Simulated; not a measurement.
# Cs2AgAuF6, RPBE with spin-orbit coupling: a self-consistent calculation at fixed positions

Program: an electronic-structure code (development build), plane waves with its own PAW datasets. The cell is a known structure type with other elements put in, at an estimated volume. It was generated, and needn't be a real material.

## Input

Lengths are in Å, energies in eV and positions fractional. Keys for the starting density, mixing and convergence are left out.

```yaml
crystal:
  lattice:
    - [0.0, 4.622082, 4.622082]
    - [4.622082, 0.0, 4.622082]
    - [4.622082, 4.622082, 0.0]
  atoms:
    - { symbol: Cs, position: [0.25, 0.25, 0.25] }
    - { symbol: Cs, position: [0.75, 0.75, 0.75] }
    - { symbol: Ag, position: [0.5, 0.5, 0.5] }
    - { symbol: Au, position: [0.0, 0.0, 0.0] }
    - { symbol: F, position: [0.76, 0.24, 0.24] }
    - { symbol: F, position: [0.24, 0.76, 0.24] }
    - { symbol: F, position: [0.24, 0.76, 0.76] }
    - { symbol: F, position: [0.76, 0.24, 0.76] }
    - { symbol: F, position: [0.24, 0.24, 0.76] }
    - { symbol: F, position: [0.76, 0.76, 0.24] }
kpoints:
  mp_grid: { grid: [4, 4, 4], shift: [0.0, 0.0, 0.0] }
magnetization:
  noncollinear: true
  spin_orbit: true
scf:
  occupations: { method: fermi_dirac, width: 0.0337 }
hamiltonian:
  pseudopotentials: { kind: paw_fr }
  xc: rpbe
basis:
  ecutwfc: 420
```

## Result

- Free energy: -37034.7909 eV per cell, -3703.4791 eV per atom (its zero depends on the PAW datasets)
- Energy extrapolated to zero smearing: -37034.7846 eV per cell
- Valence electrons: 98
- k-points at the start of the run: 8
- Spin: spinor wavefunctions, with every site's spin moment under 0.01 μB

Electrons near each atom are the smooth valence density's integral over a sphere (radii in Å: Cs 1.40, Ag 1.40, Au 1.40, F 0.96). The spheres may overlap, only waves up to 11 Å⁻¹ are summed, and the values aren't ionic charges.

| Atom | Electrons |
|---|---|
| Cs 1 | 6.71 |
| Cs 2 | 6.71 |
| Ag 3 | 17.71 |
| Au 4 | 17.52 |
| F 5 | 6.64 |
| F 6 | 6.64 |
| F 7 | 6.64 |
| F 8 | 6.64 |
| F 9 | 6.64 |
| F 10 | 6.64 |

Long-wave Fourier components of the smooth valence density, as its integral over the cell times exp(-iG·r), in electrons:

| h k l | d, Å | Re | Im |
|---|---|---|---|
| 0 0 1 | 5.337 | 1.99 | 0.00 |
| 0 1 0 | 5.337 | 1.99 | 0.00 |
| 1 0 0 | 5.337 | 1.99 | 0.00 |
| 1 1 1 | 5.337 | 1.99 | 0.00 |
| 0 1 1 | 4.622 | 32.7 | 0.00 |
| 1 0 1 | 4.622 | 32.7 | 0.00 |
| 1 1 0 | 4.622 | 32.7 | 0.00 |
| 1 2 1 | 3.268 | 21.5 | 0.00 |
| 2 1 1 | 3.268 | 21.5 | 0.00 |
| 0 1 -1 | 3.268 | 21.5 | 0.00 |
| 1 0 -1 | 3.268 | 21.5 | 0.00 |
| 1 1 2 | 3.268 | 21.5 | 0.00 |
| 1 -1 0 | 3.268 | 21.5 | 0.00 |
| 0 1 2 | 2.787 | -1.77 | 0.00 |

This state isn't known to be the ground state.
